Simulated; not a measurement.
# Mg8Dy4, r2SCAN: a self-consistent calculation at fixed positions

Program: an electronic-structure code (development build), plane waves with its own PAW datasets. The cell is a slab in vacuum. It was generated, and needn't be a real material.

## Input

Lengths are in Å, energies in eV and positions fractional. Keys for the starting density, mixing and convergence are left out.

```yaml
crystal:
  lattice:
    - [9.917611, 0.0, 0.0]
    - [-0.021368, -6.104606, 0.0]
    - [0.0, 0.0, 18.250305]
  atoms:
    - { symbol: Mg, position: [0.254247, 0.313627, 0.273496] }
    - { symbol: Mg, position: [0.75267, 0.765056, 0.069723] }
    - { symbol: Mg, position: [0.24834, 0.034189, 0.083419] }
    - { symbol: Mg, position: [0.769003, 0.301059, 0.063264] }
    - { symbol: Mg, position: [0.284915, 0.816138, 0.290051] }
    - { symbol: Mg, position: [0.738671, 0.561789, 0.204996] }
    - { symbol: Mg, position: [0.980046, 0.02909, 0.014481] }
    - { symbol: Mg, position: [0.478585, 0.058767, 0.016211] }
    - { symbol: Dy, position: [0.053896, 0.563111, 0.112952] }
    - { symbol: Dy, position: [0.544612, 0.035658, 0.213354] }
    - { symbol: Dy, position: [0.450498, 0.520885, 0.105741] }
    - { symbol: Dy, position: [0.938928, 0.090357, 0.218276] }
kpoints:
  mp_grid: { grid: [2, 3, 1], shift: [0.5, 0.5, 0.0] }
magnetization:
  spin_polarized: false
scf:
  occupations: { method: fermi_dirac }
  lower_state_search: standard
hamiltonian:
  pseudopotentials: { kind: paw }
  xc: r2scan
basis:
  ecutwfc: 500
```

## Result

- Free energy: -57858.1316 eV per cell, -4821.5110 eV per atom (its zero depends on the PAW datasets)
- Energy extrapolated to zero smearing: -57857.2976 eV per cell
- Valence electrons: 160
- k-points at the start of the run: 3
- Spin: not polarised

Electrons near each atom are the smooth valence density's integral over a sphere (radii in Å: Mg 1.40, Dy 1.40). The spheres may overlap, only waves up to 11 Å⁻¹ are summed, and the values aren't ionic charges.

| Atom | Electrons |
|---|---|
| Mg 1 | 8.74 |
| Mg 2 | 8.90 |
| Mg 3 | 8.85 |
| Mg 4 | 8.88 |
| Mg 5 | 8.74 |
| Mg 6 | 8.85 |
| Mg 7 | 8.80 |
| Mg 8 | 8.82 |
| Dy 9 | 17.73 |
| Dy 10 | 17.74 |
| Dy 11 | 17.73 |
| Dy 12 | 17.72 |

Long-wave Fourier components of the smooth valence density, as its integral over the cell times exp(-iG·r), in electrons:

| h k l | d, Å | Re | Im |
|---|---|---|---|
| 0 0 1 | 18.250 | 83.9 | -107 |
| 1 0 0 | 9.918 | -2.43 | 0.30 |
| 0 0 2 | 9.125 | -16.0 | -76.1 |
| 1 0 1 | 8.714 | -1.65 | 11.1 |
| 1 0 -1 | 8.714 | 2.41 | 6.20 |
| 1 0 2 | 6.715 | 13.1 | 3.23 |
| 1 0 -2 | 6.715 | -8.92 | 4.08 |
| 0 1 0 | 6.105 | 13.8 | -7.19 |
| 0 0 3 | 6.083 | -11.7 | -13.6 |
| 0 1 1 | 5.789 | -3.77 | -8.96 |
| 0 1 -1 | 5.789 | 6.17 | 5.04 |
| 1 -1 0 | 5.207 | -2.27 | 2.95 |
| 1 1 0 | 5.191 | -0.28 | -0.55 |
| 1 0 3 | 5.186 | -2.68 | -13.5 |

This state isn't known to be the ground state.
